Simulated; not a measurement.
# Ba2CuBrO2, a composed functional: a self-consistent calculation at fixed positions

Program: an electronic-structure code (development build), plane waves with its own PAW datasets. The cell is strained, with displaced atoms. It was generated, and needn't be a real material.

## Input

Lengths are in Å, energies in eV and positions fractional. Keys for the starting density, mixing and convergence are left out.

```yaml
crystal:
  lattice:
    - [4.299264, -0.046675, -0.111321]
    - [-2.190054, 3.764636, -0.000683]
    - [-2.418088, 1.121416, 9.736637]
  atoms:
    - { symbol: Ba, position: [0.749165, 0.237054, 0.232368] }
    - { symbol: Ba, position: [0.206736, 0.759488, 0.754972] }
    - { symbol: Cu, position: [0.482998, 0.476665, 0.500626], spin: 1.0 }
    - { symbol: Br, position: [0.027271, 0.020927, 0.02546] }
    - { symbol: O, position: [0.421635, 0.540226, 0.313073] }
    - { symbol: O, position: [0.538129, 0.418675, 0.687589] }
kpoints:
  mp_grid: { grid: [3, 3, 1], shift: [0, 0, 0] }
magnetization:
  spin_polarized: true
scf:
  occupations: { method: fermi_dirac }
hamiltonian:
  pseudopotentials: { kind: paw }
  xc: { exchange: pbe, correlation: pbe, exx: { coeff: 0.105 } }
basis:
  ecutwfc: 420
```

## Result

The hybrid ran on the mesh above. Its free energy and density were then corrected to a 5×5×2 mesh, by adding the change that a PBE run showed between the two meshes.

- Free energy: -22452.8935 eV per cell, -3742.1489 eV per atom (its zero depends on the PAW datasets)
- Valence electrons: 58
- k-points at the start of the run: 5
- Spin: collinear, with every site's spin moment under 0.01 μB

Electrons near each atom are the smooth valence density's integral over a sphere (radii in Å: Ba 1.40, Cu 1.40, Br 1.40, O 0.95). The spheres may overlap, only waves up to 11 Å⁻¹ are summed, and the values aren't ionic charges.

| Atom | Electrons |
|---|---|
| Ba 1 | 7.43 |
| Ba 2 | 7.41 |
| Cu 3 | 19.12 |
| Br 4 | 6.16 |
| O 5 | 5.66 |
| O 6 | 5.69 |

Long-wave Fourier components of the smooth valence density, as its integral over the cell times exp(-iG·r), in electrons:

| h k l | d, Å | Re | Im |
|---|---|---|---|
| 0 0 1 | 9.686 | -15.4 | -0.95 |
| 0 0 2 | 4.843 | 1.42 | -2.69 |
| 1 -1 -1 | 3.745 | -23.8 | 0.83 |
| 0 1 0 | 3.724 | -20.5 | -4.09 |
| 1 0 0 | 3.631 | -20.0 | -3.36 |
| 1 0 -1 | 3.627 | 17.4 | 1.70 |
| 1 -1 0 | 3.615 | 17.9 | -1.96 |
| 0 1 1 | 3.594 | 17.1 | 1.52 |
| 1 -1 -2 | 3.382 | 26.3 | 0.88 |
| 0 1 -1 | 3.368 | 27.1 | 2.17 |
| 0 0 3 | 3.229 | -4.91 | -1.61 |
| 1 0 1 | 3.211 | 25.9 | 1.86 |
| 1 0 -2 | 3.203 | -9.84 | -0.86 |
| 1 -1 1 | 3.115 | -7.48 | 0.18 |

This state isn't known to be the ground state.
